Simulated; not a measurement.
# Co2Nd2, PBE +U: a self-consistent calculation at fixed positions

Program: an electronic-structure code (development build), plane waves with its own PAW datasets. The cell is a known structure type with other elements put in, at an estimated volume. It was generated, and needn't be a real material.

## Input

Lengths are in Å, energies in eV and positions fractional. Keys for the starting density, mixing and convergence are left out.

```yaml
crystal:
  lattice:
    - [3.48146781, 0.0, 0.0]
    - [-1.74073441, 3.0150434, 0.0]
    - [0.0, 0.0, 6.81530096]
  atoms:
    - { symbol: Co, position: [0.3333, 0.6667, 0.25] }
    - { symbol: Co, position: [0.6666, 0.3333, 0.75] }
    - { symbol: Nd, position: [0.0, 0.0, 0.0] }
    - { symbol: Nd, position: [0.0, 0.0, 0.5] }
kpoints:
  mp_grid: { grid: [6, 6, 3], shift: [0.0, 0.0, 0.0] }
magnetization:
  spin_polarized: true
scf:
  occupations: { method: fermi_dirac }
hamiltonian:
  pseudopotentials: { kind: paw }
  xc: pbe
  hubbard:
    projectors: atomic
    sites:
      - { species: Co, l: d, u_eff: 3.4 }
      - { species: Nd, l: f, u_eff: 4.82 }
basis:
  ecutwfc: 420
```

## Result

- Free energy: -24906.5147 eV per cell, -6226.6287 eV per atom (its zero depends on the PAW datasets)
- Energy extrapolated to zero smearing: -24906.4721 eV per cell
- Valence electrons: 62
- k-points at the start of the run: 56 (the crystal's symmetry wasn't imposed)
- Spin: collinear
- Total spin moment of the cell: about 5.9 μB

Electrons near each atom are the smooth valence density's integral over a sphere (radii in Å: Co 1.39, Nd 1.40). The spheres may overlap, only waves up to 11 Å⁻¹ are summed, and the values aren't ionic charges. The spin moments are the program's own, from other spheres that don't overlap.

| Atom | Electrons | Spin moment, μB |
|---|---|---|
| Co 1 | 16.94 | -0.29 |
| Co 2 | 16.94 | -0.29 |
| Nd 3 | 11.98 | 3.00 |
| Nd 4 | 11.98 | 3.00 |

Long-wave Fourier components of the smooth valence density, as its integral over the cell times exp(-iG·r), in electrons:

| h k l | d, Å | Re | Im |
|---|---|---|---|
| 0 0 2 | 3.408 | -12.0 | 0.00 |
| 0 1 0 | 3.015 | 0.41 | 0.00 |
| 1 -1 0 | 3.015 | 0.40 | 0.00 |
| 1 0 0 | 3.015 | 0.40 | 0.00 |
| 0 1 1 | 2.757 | 21.0 | 0.00 |
| 0 1 -1 | 2.757 | -21.0 | 0.00 |
| 1 -1 1 | 2.757 | 21.0 | 0.01 |
| 1 -1 -1 | 2.757 | -21.0 | -0.01 |
| 1 0 1 | 2.757 | -21.0 | -0.01 |
| 1 0 -1 | 2.757 | 21.0 | 0.01 |
| 0 1 2 | 2.258 | 18.9 | 0.00 |
| 0 1 -2 | 2.258 | 18.9 | 0.00 |
| 1 -1 2 | 2.258 | 18.9 | 0.00 |
| 1 -1 -2 | 2.258 | 18.9 | 0.00 |

This state isn't known to be the ground state. An open f shell has many self-consistent states, and a run often ends in a higher one.
